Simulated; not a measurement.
# CoMg2Tl3Ce3, BLYP: a self-consistent calculation at fixed positions

Program: an electronic-structure code (development build), plane waves with its own PAW datasets. The cell is a crystal's, with a point defect. It was generated, and needn't be a real material.

## Input

Lengths are in Å, energies in eV and positions fractional. Keys for the starting density, mixing and convergence are left out.

```yaml
crystal:
  lattice:
    - [3.883042, 6.649244, 0.046037]
    - [-3.827431, 6.617137, -0.012544]
    - [0.035852, 0.011835, 4.775287]
  atoms:
    - { symbol: Co, position: [0.768803, 0.248916, 0.510446] }
    - { symbol: Mg, position: [0.246374, 0.997943, 0.484791] }
    - { symbol: Mg, position: [0.006006, 0.751166, 0.475539] }
    - { symbol: Tl, position: [0.990752, 0.011341, 0.994946] }
    - { symbol: Tl, position: [0.654682, 0.659551, 0.479256] }
    - { symbol: Tl, position: [0.332373, 0.333573, 0.51188] }
    - { symbol: Ce, position: [0.429916, 0.569629, 0.00369] }
    - { symbol: Ce, position: [0.571488, 0.011963, 0.002565] }
    - { symbol: Ce, position: [0.998673, 0.425483, 0.99505] }
kpoints:
  mp_grid: { grid: [3, 3, 4], shift: [0.5, 0.5, 0.0] }
magnetization:
  spin_polarized: false
scf:
  occupations: { method: fermi_dirac }
  lower_state_search: "off"
hamiltonian:
  pseudopotentials: { kind: paw }
  xc: blyp
basis:
  ecutwfc: 420
```

## Result

- Free energy: -63188.7473 eV per cell, -7020.9719 eV per atom (its zero depends on the PAW datasets)
- Energy extrapolated to zero smearing: -63188.3008 eV per cell
- Valence electrons: 112
- k-points at the start of the run: 19
- Spin: not polarised

Electrons near each atom are the smooth valence density's integral over a sphere (radii in Å: Co 1.39, Mg 1.40, Tl 1.40, Ce 1.40). The spheres may overlap, only waves up to 11 Å⁻¹ are summed, and the values aren't ionic charges.

| Atom | Electrons |
|---|---|
| Co 1 | 16.18 |
| Mg 2 | 8.93 |
| Mg 3 | 8.90 |
| Tl 4 | 11.43 |
| Tl 5 | 11.51 |
| Tl 6 | 11.52 |
| Ce 7 | 9.30 |
| Ce 8 | 9.31 |
| Ce 9 | 9.31 |

Long-wave Fourier components of the smooth valence density, as its integral over the cell times exp(-iG·r), in electrons:

| h k l | d, Å | Re | Im |
|---|---|---|---|
| 1 0 0 | 6.690 | 2.71 | 6.73 |
| 0 1 0 | 6.642 | 1.06 | -8.80 |
| 1 1 0 | 6.633 | 10.5 | -2.13 |
| 0 0 1 | 4.775 | -17.9 | -1.43 |
| 1 0 1 | 3.915 | 2.94 | -4.94 |
| 0 1 -1 | 3.896 | 0.77 | 5.52 |
| 1 1 1 | 3.884 | -3.85 | 3.26 |
| 1 1 -1 | 3.866 | -2.03 | 1.24 |
| 1 0 -1 | 3.858 | 3.37 | -4.76 |
| 0 1 1 | 3.858 | 8.45 | 4.82 |
| 1 -1 0 | 3.855 | 4.40 | -2.33 |
| 2 1 0 | 3.850 | 14.2 | 12.2 |
| 1 2 0 | 3.822 | 9.71 | -9.22 |
| 2 0 0 | 3.345 | 0.08 | 2.59 |

This state isn't known to be the ground state.
